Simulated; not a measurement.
# Pb5Sr4, r2SCAN: a self-consistent calculation at fixed positions

Program: an electronic-structure code (development build), plane waves with its own PAW datasets. The cell is a crystal's, with a point defect. It was generated, and needn't be a real material.

## Input

Lengths are in Å, energies in eV and positions fractional. Keys for the starting density, mixing and convergence are left out.

```yaml
crystal:
  lattice:
    - [8.161508, 0.029677, 0.015367]
    - [0.029677, 8.170304, 0.06546]
    - [0.008968, 0.038202, 4.823887]
  atoms:
    - { symbol: Pb, position: [0.127983, 0.389542, 0.550986] }
    - { symbol: Pb, position: [0.655124, 0.092947, 0.451786] }
    - { symbol: Pb, position: [0.87623, 0.616803, 0.483024] }
    - { symbol: Pb, position: [0.004975, 0.99648, 0.575043] }
    - { symbol: Pb, position: [0.516367, 0.503488, 0.512818] }
    - { symbol: Sr, position: [0.13009, 0.675509, 0.977137] }
    - { symbol: Sr, position: [0.314051, 0.198665, 0.044088] }
    - { symbol: Sr, position: [0.824884, 0.332131, 0.028589] }
    - { symbol: Sr, position: [0.651652, 0.818592, 0.022845] }
kpoints:
  mp_grid: { grid: [3, 3, 4], shift: [0.0, 0.0, 0.0] }
magnetization:
  spin_polarized: false
scf:
  occupations: { method: fermi_dirac, width: 0.0458 }
  lower_state_search: "off"
hamiltonian:
  pseudopotentials: { kind: paw }
  xc: r2scan
basis:
  ecutwfc: 500
```

## Result

- Free energy: -73828.5686 eV per cell, -8203.1743 eV per atom (its zero depends on the PAW datasets)
- Energy extrapolated to zero smearing: -73828.5504 eV per cell
- Valence electrons: 110
- k-points at the start of the run: 19
- Spin: not polarised

Electrons near each atom are the smooth valence density's integral over a sphere (radii in Å: Pb 1.40, Sr 1.40). The spheres may overlap, only waves up to 11 Å⁻¹ are summed, and the values aren't ionic charges.

| Atom | Electrons |
|---|---|
| Pb 1 | 12.26 |
| Pb 2 | 12.15 |
| Pb 3 | 12.28 |
| Pb 4 | 12.03 |
| Pb 5 | 12.01 |
| Sr 6 | 8.06 |
| Sr 7 | 7.99 |
| Sr 8 | 8.05 |
| Sr 9 | 8.02 |

Long-wave Fourier components of the smooth valence density, as its integral over the cell times exp(-iG·r), in electrons:

| h k l | d, Å | Re | Im |
|---|---|---|---|
| 0 1 0 | 8.169 | -10.5 | -6.31 |
| 1 0 0 | 8.161 | 12.3 | 11.8 |
| 1 1 0 | 5.795 | -8.59 | 11.0 |
| 1 -1 0 | 5.753 | 5.45 | 1.93 |
| 0 0 1 | 4.823 | -24.2 | 1.62 |
| 0 1 1 | 4.183 | 4.56 | 3.04 |
| 1 0 1 | 4.159 | 0.31 | 0.01 |
| 1 0 -1 | 4.146 | -12.3 | -16.0 |
| 0 1 -1 | 4.125 | 7.80 | 5.31 |
| 0 2 0 | 4.085 | 10.5 | -7.88 |
| 2 0 0 | 4.081 | 5.27 | -14.5 |
| 1 1 1 | 3.733 | -4.48 | -2.87 |
| 1 -1 -1 | 3.712 | -9.20 | -8.14 |
| 1 1 -1 | 3.682 | -6.07 | -12.8 |

This state isn't known to be the ground state.
